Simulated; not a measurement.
# BaZnO6C2, PBE: a self-consistent calculation at fixed positions

Program: an electronic-structure code (development build), plane waves with its own PAW datasets. The cell is a known structure type with other elements put in, then strained and with its atoms displaced. It was generated, and needn't be a real material.

## Input

Lengths are in Å, energies in eV and positions fractional. Keys for the starting density, mixing and convergence are left out.

```yaml
crystal:
  lattice:
    - [2.431921, 4.219614, 0.020599]
    - [-2.427001, 4.216774, 0.00294]
    - [0.018077, -2.796956, 5.408032]
  atoms:
    - { symbol: Ba, position: [0.496106, 0.486308, 0.497296] }
    - { symbol: Zn, position: [0.984485, 0.006041, 0.000463] }
    - { symbol: O, position: [0.101793, 0.113224, 0.769671] }
    - { symbol: O, position: [0.566738, 0.10711, 0.775206] }
    - { symbol: O, position: [0.111578, 0.555681, 0.781939] }
    - { symbol: O, position: [0.437976, 0.88785, 0.209529] }
    - { symbol: O, position: [0.895299, 0.901291, 0.235383] }
    - { symbol: O, position: [0.883879, 0.445841, 0.242192] }
    - { symbol: C, position: [0.263127, 0.272228, 0.785099] }
    - { symbol: C, position: [0.74883, 0.738709, 0.219637] }
kpoints:
  mp_grid: { grid: [5, 5, 4], shift: [0.0, 0.5, 0.0] }
magnetization:
  spin_polarized: false
scf:
  occupations: { method: fermi_dirac }
  lower_state_search: "off"
hamiltonian:
  pseudopotentials: { kind: paw }
  xc: pbe
basis:
  ecutwfc: 420
```

## Result

- Free energy: -13177.2100 eV per cell, -1317.7210 eV per atom (its zero depends on the PAW datasets)
- Energy extrapolated to zero smearing: -13177.2100 eV per cell
- Valence electrons: 66
- k-points at the start of the run: 51
- Spin: not polarised

Electrons near each atom are the smooth valence density's integral over a sphere (radii in Å: Ba 1.40, Zn 1.40, O 0.95, C 1.06). The spheres may overlap, only waves up to 11 Å⁻¹ are summed, and the values aren't ionic charges.

| Atom | Electrons |
|---|---|
| Ba 1 | 7.38 |
| Zn 2 | 12.23 |
| O 3 | 5.98 |
| O 4 | 6.02 |
| O 5 | 6.15 |
| O 6 | 6.00 |
| O 7 | 6.05 |
| O 8 | 6.03 |
| C 9 | 6.26 |
| C 10 | 6.08 |

Long-wave Fourier components of the smooth valence density, as its integral over the cell times exp(-iG·r), in electrons:

| h k l | d, Å | Re | Im |
|---|---|---|---|
| 0 0 1 | 5.416 | 9.67 | -0.17 |
| 1 0 0 | 4.087 | 10.5 | 1.11 |
| 1 1 -1 | 4.077 | 10.6 | 0.61 |
| 0 1 0 | 4.070 | 10.1 | -1.02 |
| 1 1 0 | 3.752 | 2.28 | 1.24 |
| 0 1 -1 | 3.742 | 1.42 | 0.55 |
| 1 0 -1 | 3.726 | 0.45 | 0.28 |
| 1 0 1 | 2.937 | 23.0 | 0.13 |
| 1 1 -2 | 2.918 | 24.2 | 0.99 |
| 0 1 1 | 2.917 | 24.3 | 0.20 |
| 0 0 2 | 2.708 | -16.5 | 0.91 |
| 1 1 1 | 2.581 | -3.18 | -0.07 |
| 0 1 -2 | 2.576 | -2.78 | 1.54 |
| 1 0 -2 | 2.562 | -2.36 | -1.53 |

This state isn't known to be the ground state.
